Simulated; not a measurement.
# LaIr3Si2, PBE: a self-consistent calculation at fixed positions

Program: an electronic-structure code (development build), plane waves with its own PAW datasets. The cell is a known structure type with other elements put in, then strained and with its atoms displaced. It was generated, and needn't be a real material.

## Input

Lengths are in Å, energies in eV and positions fractional. Keys for the starting density, mixing and convergence are left out.

```yaml
crystal:
  lattice:
    - [5.966069, -0.050284, 0.096815]
    - [-3.026581, 5.259092, 0.048703]
    - [0.054425, 0.063036, 3.386342]
  atoms:
    - { symbol: La, position: [0.005165, 0.996174, 0.992723] }
    - { symbol: Ir, position: [0.496826, 0.001026, 0.499619] }
    - { symbol: Ir, position: [0.505265, 0.518885, 0.49035] }
    - { symbol: Ir, position: [0.985926, 0.498205, 0.534266] }
    - { symbol: Si, position: [0.335073, 0.675747, 0.984516] }
    - { symbol: Si, position: [0.663117, 0.325925, 0.003717] }
kpoints:
  mp_grid: { grid: [4, 4, 5], shift: [0.5, 0.0, 0.0] }
magnetization:
  spin_polarized: false
scf:
  occupations: { method: fermi_dirac }
  lower_state_search: "off"
hamiltonian:
  pseudopotentials: { kind: paw }
  xc: pbe
basis:
  ecutwfc: 420
```

## Result

- Free energy: -43331.9272 eV per cell, -7221.9879 eV per atom (its zero depends on the PAW datasets)
- Energy extrapolated to zero smearing: -43331.8812 eV per cell
- Valence electrons: 70
- k-points at the start of the run: 40
- Spin: not polarised

Electrons near each atom are the smooth valence density's integral over a sphere (radii in Å: La 1.40, Ir 1.40, Si 1.40). The spheres may overlap, only waves up to 11 Å⁻¹ are summed, and the values aren't ionic charges.

| Atom | Electrons |
|---|---|
| La 1 | 8.19 |
| Ir 2 | 16.21 |
| Ir 3 | 16.11 |
| Ir 4 | 16.19 |
| Si 5 | 4.15 |
| Si 6 | 4.21 |

Long-wave Fourier components of the smooth valence density, as its integral over the cell times exp(-iG·r), in electrons:

| h k l | d, Å | Re | Im |
|---|---|---|---|
| 0 1 0 | 5.231 | -8.87 | 1.63 |
| 1 -1 0 | 5.220 | -9.36 | -0.71 |
| 1 0 0 | 5.142 | -9.26 | 1.18 |
| 0 0 1 | 3.383 | -25.3 | 2.05 |
| 1 -2 0 | 3.034 | -3.85 | -2.06 |
| 1 1 0 | 2.987 | -4.14 | -2.68 |
| 2 -1 0 | 2.982 | -3.91 | -2.06 |
| 0 1 1 | 2.891 | 12.1 | -2.27 |
| 1 0 1 | 2.889 | 12.5 | 1.75 |
| 1 -1 1 | 2.852 | 12.0 | -2.56 |
| 1 -1 -1 | 2.826 | 11.6 | 2.40 |
| 0 1 -1 | 2.793 | 11.6 | 0.50 |
| 1 0 -1 | 2.768 | 11.9 | -3.71 |
| 0 2 0 | 2.615 | 27.7 | -1.76 |

This state isn't known to be the ground state.
